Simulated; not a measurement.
# N4P2Li2, PBE: a self-consistent calculation at fixed positions

Program: an electronic-structure code (development build), plane waves with its own PAW datasets. The cell is a slab in vacuum. It was generated, and needn't be a real material.

## Input

Lengths are in Å, energies in eV and positions fractional. Keys for the starting density, mixing and convergence are left out.

```yaml
crystal:
  lattice:
    - [4.842921, 0.0, 0.0]
    - [-2.370958, -3.918745, 0.0]
    - [0.0, 0.0, 20.26209443]
  atoms:
    - { symbol: "N", position: [0.344591, 0.133748, 0.58049746] }
    - { symbol: "N", position: [0.956172, 0.483922, 0.53709361] }
    - { symbol: "N", position: [0.509323, 0.685632, 0.51057337] }
    - { symbol: "N", position: [0.217241, 0.976271, 0.44413453] }
    - { symbol: P, position: [0.251425, 0.831954, 0.50967459] }
    - { symbol: P, position: [0.600465, 0.468235, 0.56024951] }
    - { symbol: Li, position: [0.549205, 0.480402, 0.41950254] }
    - { symbol: Li, position: [0.879387, 0.114327, 0.46643368] }
kpoints:
  mp_grid: { grid: [4, 5, 1], shift: [0.0, 0.5, 0.0] }
magnetization:
  spin_polarized: false
scf:
  occupations: { method: fermi_dirac }
  lower_state_search: "off"
hamiltonian:
  pseudopotentials: { kind: paw }
  xc: pbe
efield:
  axis: 3
  dipole_correction: true
basis:
  ecutwfc: 420
```

## Result

- Free energy: -3456.7805 eV per cell, -432.0976 eV per atom (its zero depends on the PAW datasets)
- Energy extrapolated to zero smearing: -3456.7799 eV per cell
- Valence electrons: 36
- k-points at the start of the run: 11
- Spin: not polarised

Electrons near each atom are the smooth valence density's integral over a sphere (radii in Å: N 1.02, P 1.39, Li 1.40). The spheres may overlap, only waves up to 11 Å⁻¹ are summed, and the values aren't ionic charges.

| Atom | Electrons |
|---|---|
| N 1 | 5.28 |
| N 2 | 5.20 |
| N 3 | 5.26 |
| N 4 | 5.08 |
| P 5 | 7.52 |
| P 6 | 7.11 |
| Li 7 | 2.72 |
| Li 8 | 3.09 |

Long-wave Fourier components of the smooth valence density, as its integral over the cell times exp(-iG·r), in electrons:

| h k l | d, Å | Re | Im |
|---|---|---|---|
| 0 0 1 | 20.262 | -33.7 | 2.32 |
| 0 0 2 | 10.131 | 27.3 | -4.00 |
| 0 0 3 | 6.754 | -18.7 | 4.67 |
| 0 0 4 | 5.066 | 9.77 | -4.34 |
| 1 0 0 | 4.144 | -4.12 | -5.46 |
| 1 -1 0 | 4.096 | 0.55 | -7.35 |
| 1 0 1 | 4.059 | 3.72 | 4.00 |
| 1 0 -1 | 4.059 | 3.45 | 5.77 |
| 0 0 5 | 4.052 | -2.45 | 3.39 |
| 1 -1 1 | 4.015 | 0.91 | 5.34 |
| 1 -1 -1 | 4.015 | -1.33 | 7.13 |
| 0 1 0 | 3.919 | -0.24 | 0.80 |
| 0 1 1 | 3.847 | 1.67 | -2.52 |
| 0 1 -1 | 3.847 | -0.89 | 0.08 |

This state isn't known to be the ground state.
